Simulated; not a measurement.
# Au4Pb2P4, PBE: a self-consistent calculation at fixed positions

Program: an electronic-structure code (development build), plane waves with its own PAW datasets. The cell matches entry 1510454 of the Crystallography Open Database, at 1.034 times its volume per atom.

## Input

Lengths are in Å, energies in eV and positions fractional. Keys for the starting density, mixing and convergence are left out.

```yaml
crystal:
  lattice:
    - [3.272903, 0.0, 0.0]
    - [1.636452, -5.749879, 0.0]
    - [0.0, 0.0, -11.344932]
  atoms:
    - { symbol: Au, position: [0.22403, 0.55194, 0.75] }
    - { symbol: Au, position: [0.77597, 0.44806, 0.25] }
    - { symbol: Au, position: [0.0, 0.0, 0.0] }
    - { symbol: Au, position: [0.0, 0.0, 0.5] }
    - { symbol: Pb, position: [0.47665, 0.0467, 0.75] }
    - { symbol: Pb, position: [0.52335, 0.9533, 0.25] }
    - { symbol: P, position: [0.20138, 0.59724, 0.95605] }
    - { symbol: P, position: [0.79862, 0.40276, 0.45605] }
    - { symbol: P, position: [0.79862, 0.40276, 0.04395] }
    - { symbol: P, position: [0.20138, 0.59724, 0.54395] }
kpoints:
  mp_grid: { grid: [6, 3, 2], shift: [0.0, 0.5, 0.5] }
magnetization:
  spin_polarized: false
scf:
  occupations: { method: fermi_dirac }
  lower_state_search: "off"
hamiltonian:
  pseudopotentials: { kind: paw }
  xc: pbe
basis:
  ecutwfc: 420
```

## Result

- Free energy: -79434.4536 eV per cell, -7943.4454 eV per atom (its zero depends on the PAW datasets)
- Energy extrapolated to zero smearing: -79434.3961 eV per cell
- Valence electrons: 124
- k-points at the start of the run: 10
- Spin: not polarised

Electrons near each atom are the smooth valence density's integral over a sphere (radii in Å: Au 1.40, Pb 1.40, P 1.39). The spheres may overlap, only waves up to 11 Å⁻¹ are summed, and the values aren't ionic charges.

| Atom | Electrons |
|---|---|
| Au 1 | 17.97 |
| Au 2 | 17.97 |
| Au 3 | 17.92 |
| Au 4 | 17.92 |
| Pb 5 | 11.94 |
| Pb 6 | 11.94 |
| P 7 | 4.96 |
| P 8 | 4.96 |
| P 9 | 4.96 |
| P 10 | 4.96 |

Long-wave Fourier components of the smooth valence density, as its integral over the cell times exp(-iG·r), in electrons:

| h k l | d, Å | Re | Im |
|---|---|---|---|
| 0 1 0 | 5.750 | 11.5 | 0.00 |
| 0 0 2 | 5.673 | -10.2 | 0.00 |
| 0 1 1 | 5.129 | -6.00 | 0.00 |
| 0 1 -1 | 5.129 | 6.00 | 0.00 |
| 0 1 2 | 4.038 | 29.9 | 0.00 |
| 0 1 -2 | 4.038 | 29.9 | 0.00 |
| 0 1 3 | 3.159 | 0.14 | 0.00 |
| 0 1 -3 | 3.159 | -0.14 | 0.00 |
| 1 0 0 | 3.148 | 15.2 | 0.00 |
| 1 1 0 | 3.148 | 15.2 | 0.00 |
| 1 0 1 | 3.033 | 27.3 | 0.00 |
| 1 0 -1 | 3.033 | -27.3 | 0.00 |
| 1 1 1 | 3.033 | -27.3 | 0.00 |
| 1 1 -1 | 3.033 | 27.3 | 0.00 |

This state isn't known to be the ground state.
